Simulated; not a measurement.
# Sn2Zr2F12, a composed functional: a self-consistent calculation at fixed positions

Program: an electronic-structure code (development build), plane waves with its own PAW datasets. The cell matches entry 1567866 of the Crystallography Open Database, at 0.983 times its volume per atom.

## Input

Lengths are in Å, energies in eV and positions fractional. Keys for the starting density, mixing and convergence are left out.

```yaml
crystal:
  lattice:
    - [6.575101, 0.0, 0.0]
    - [0.0, 5.221079, 0.0]
    - [-2.854912, 0.0, 6.340922]
  atoms:
    - { symbol: Sn, position: [0.75, 0.031, 0.25] }
    - { symbol: Sn, position: [0.25, 0.969, 0.75] }
    - { symbol: Zr, position: [0.75, 0.48265, 0.75] }
    - { symbol: Zr, position: [0.25, 0.51735, 0.25] }
    - { symbol: F, position: [0.6795, 0.205, 0.9173] }
    - { symbol: F, position: [0.8205, 0.205, 0.5827] }
    - { symbol: F, position: [0.3205, 0.795, 0.0827] }
    - { symbol: F, position: [0.1795, 0.795, 0.4173] }
    - { symbol: F, position: [0.9184, 0.6849, 0.0332] }
    - { symbol: F, position: [0.5816, 0.6849, 0.4668] }
    - { symbol: F, position: [0.0816, 0.3151, 0.9668] }
    - { symbol: F, position: [0.4184, 0.3151, 0.5332] }
    - { symbol: F, position: [0.5101, 0.6842, 0.8082] }
    - { symbol: F, position: [0.9899, 0.6842, 0.6918] }
    - { symbol: F, position: [0.4899, 0.3158, 0.1918] }
    - { symbol: F, position: [0.0101, 0.3158, 0.3082] }
kpoints:
  mp_grid: { grid: [3, 4, 3], shift: [0.5, 0.0, 0.5] }
magnetization:
  spin_polarized: false
scf:
  occupations: { method: fermi_dirac }
  lower_state_search: "off"
hamiltonian:
  pseudopotentials: { kind: paw }
  xc: { exchange: { pbe: 0.62, rpw86: 0.38 }, correlation: pbe }
total_charge: -1
basis:
  ecutwfc: 420
```

## Result

- Free energy: -30222.8968 eV per cell, -1888.9310 eV per atom (its zero depends on the PAW datasets)
- Energy extrapolated to zero smearing: -30222.8136 eV per cell
- Valence electrons: 137
- k-points at the start of the run: 15
- Spin: not polarised

Electrons near each atom are the smooth valence density's integral over a sphere (radii in Å: Sn 1.40, Zr 1.40, F 0.96). The spheres may overlap, only waves up to 11 Å⁻¹ are summed, and the values aren't ionic charges.

| Atom | Electrons |
|---|---|
| Sn 1 | 12.09 |
| Sn 2 | 12.09 |
| Zr 3 | 10.42 |
| Zr 4 | 10.42 |
| F 5 | 6.76 |
| F 6 | 6.76 |
| F 7 | 6.76 |
| F 8 | 6.76 |
| F 9 | 6.76 |
| F 10 | 6.76 |
| F 11 | 6.76 |
| F 12 | 6.76 |
| F 13 | 6.77 |
| F 14 | 6.77 |
| F 15 | 6.77 |
| F 16 | 6.77 |

Long-wave Fourier components of the smooth valence density, as its integral over the cell times exp(-iG·r), in electrons:

| h k l | d, Å | Re | Im |
|---|---|---|---|
| 1 0 -1 | 5.671 | 9.40 | 0.00 |
| 0 1 0 | 5.221 | -9.27 | 0.00 |
| 0 1 1 | 4.031 | -6.59 | 0.00 |
| 0 1 -1 | 4.031 | 6.59 | 0.00 |
| 1 1 0 | 3.937 | 14.0 | 0.00 |
| 1 -1 0 | 3.937 | -14.0 | 0.00 |
| 1 1 -1 | 3.841 | -37.3 | 0.00 |
| 1 -1 -1 | 3.841 | -37.3 | 0.00 |
| 1 0 1 | 3.669 | -2.25 | 0.00 |
| 0 0 2 | 3.171 | -13.8 | 0.00 |
| 1 1 1 | 3.002 | 17.8 | 0.00 |
| 1 -1 1 | 3.002 | 17.8 | 0.00 |
| 2 0 0 | 2.998 | -8.47 | 0.00 |
| 1 1 -2 | 2.877 | -15.0 | 0.00 |

This state isn't known to be the ground state.
